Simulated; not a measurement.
# Ba2Nb2Se8Ag4, r2SCAN +U: a self-consistent calculation at fixed positions

Program: an electronic-structure code (development build), plane waves with its own PAW datasets. The cell is a known structure type with other elements put in, at an estimated volume. It was generated, and needn't be a real material.

## Input

Lengths are in Å, energies in eV and positions fractional. Keys for the starting density, mixing and convergence are left out.

```yaml
crystal:
  lattice:
    - [-7.735771, 0.0, 0.0]
    - [0.0, 0.0, 5.689434]
    - [0.0, 9.505206, 2.844717]
  atoms:
    - { symbol: Ba, position: [0.75, 0.4585, 0.362] }
    - { symbol: Ba, position: [0.25, 0.8205, 0.638] }
    - { symbol: Nb, position: [0.75, 0.9982, 0.77926] }
    - { symbol: Nb, position: [0.25, 0.77746, 0.22074] }
    - { symbol: Se, position: [0.75, 0.64814, 0.99196] }
    - { symbol: Se, position: [0.25, 0.6401, 0.00804] }
    - { symbol: Ag, position: [0.75, 0.47267, 0.78263] }
    - { symbol: Ag, position: [0.25, 0.2553, 0.21737] }
    - { symbol: Se, position: [0.00575, 0.24472, 0.782] }
    - { symbol: Se, position: [0.99425, 0.02672, 0.218] }
    - { symbol: Se, position: [0.49425, 0.24472, 0.782] }
    - { symbol: Se, position: [0.50575, 0.02672, 0.218] }
    - { symbol: Ag, position: [0.0, 0.91155, 0.0] }
    - { symbol: Ag, position: [0.5, 0.91155, 0.0] }
    - { symbol: Se, position: [0.75, 0.85879, 0.57522] }
    - { symbol: Se, position: [0.25, 0.43401, 0.42478] }
kpoints:
  mp_grid: { grid: [3, 4, 2], shift: [0.5, 0.0, 0.5] }
magnetization:
  spin_polarized: false
scf:
  occupations: { method: fermi_dirac }
  lower_state_search: "off"
hamiltonian:
  pseudopotentials: { kind: paw }
  xc: r2scan
  hubbard:
    projectors: all-electron-ortho-atomic
    sites: [{ species: Nb, l: d, u_eff: 2.43 }]
basis:
  ecutwfc: 500
```

## Result

- Free energy: -95302.1610 eV per cell, -5956.3851 eV per atom (its zero depends on the PAW datasets)
- Energy extrapolated to zero smearing: -95301.9838 eV per cell
- Valence electrons: 250
- k-points at the start of the run: 8
- Spin: not polarised

Electrons near each atom are the smooth valence density's integral over a sphere (radii in Å: Ba 1.40, Nb 1.40, Se 1.40, Ag 1.40). The spheres may overlap, only waves up to 11 Å⁻¹ are summed, and the values aren't ionic charges.

| Atom | Electrons |
|---|---|
| Ba 1 | 7.28 |
| Ba 2 | 7.28 |
| Nb 3 | 11.68 |
| Nb 4 | 11.68 |
| Se 5 | 15.33 |
| Se 6 | 15.33 |
| Ag 7 | 18.49 |
| Ag 8 | 18.49 |
| Se 9 | 15.34 |
| Se 10 | 15.34 |
| Se 11 | 15.34 |
| Se 12 | 15.34 |
| Ag 13 | 18.48 |
| Ag 14 | 18.48 |
| Se 15 | 15.21 |
| Se 16 | 15.21 |

Eigenvalues of the Hubbard occupation matrices (for one spin):

- Nb 3 4d: 0.41 0.42 0.43 0.46 0.46
- Nb 4 4d: 0.41 0.42 0.43 0.46 0.46

Long-wave Fourier components of the smooth valence density, as its integral over the cell times exp(-iG·r), in electrons:

| h k l | d, Å | Re | Im |
|---|---|---|---|
| 0 0 1 | 9.505 | 52.4 | 0.00 |
| 1 0 1 | 6.000 | -56.0 | 0.00 |
| 1 0 -1 | 6.000 | 56.0 | 0.00 |
| 0 1 0 | 5.451 | 27.2 | 7.18 |
| 0 1 1 | 5.451 | 27.2 | 7.18 |
| 0 0 2 | 4.753 | -24.4 | 0.00 |
| 1 1 0 | 4.456 | -14.1 | 7.12 |
| 1 1 1 | 4.456 | 14.1 | -7.12 |
| 1 -1 0 | 4.456 | 14.1 | 7.12 |
| 1 -1 -1 | 4.456 | -14.1 | -7.12 |
| 0 1 2 | 4.234 | 13.2 | 38.1 |
| 0 1 -1 | 4.234 | 13.2 | 38.1 |
| 1 0 2 | 4.049 | -9.49 | 0.00 |
| 1 0 -2 | 4.049 | 9.49 | 0.00 |

This state isn't known to be the ground state.
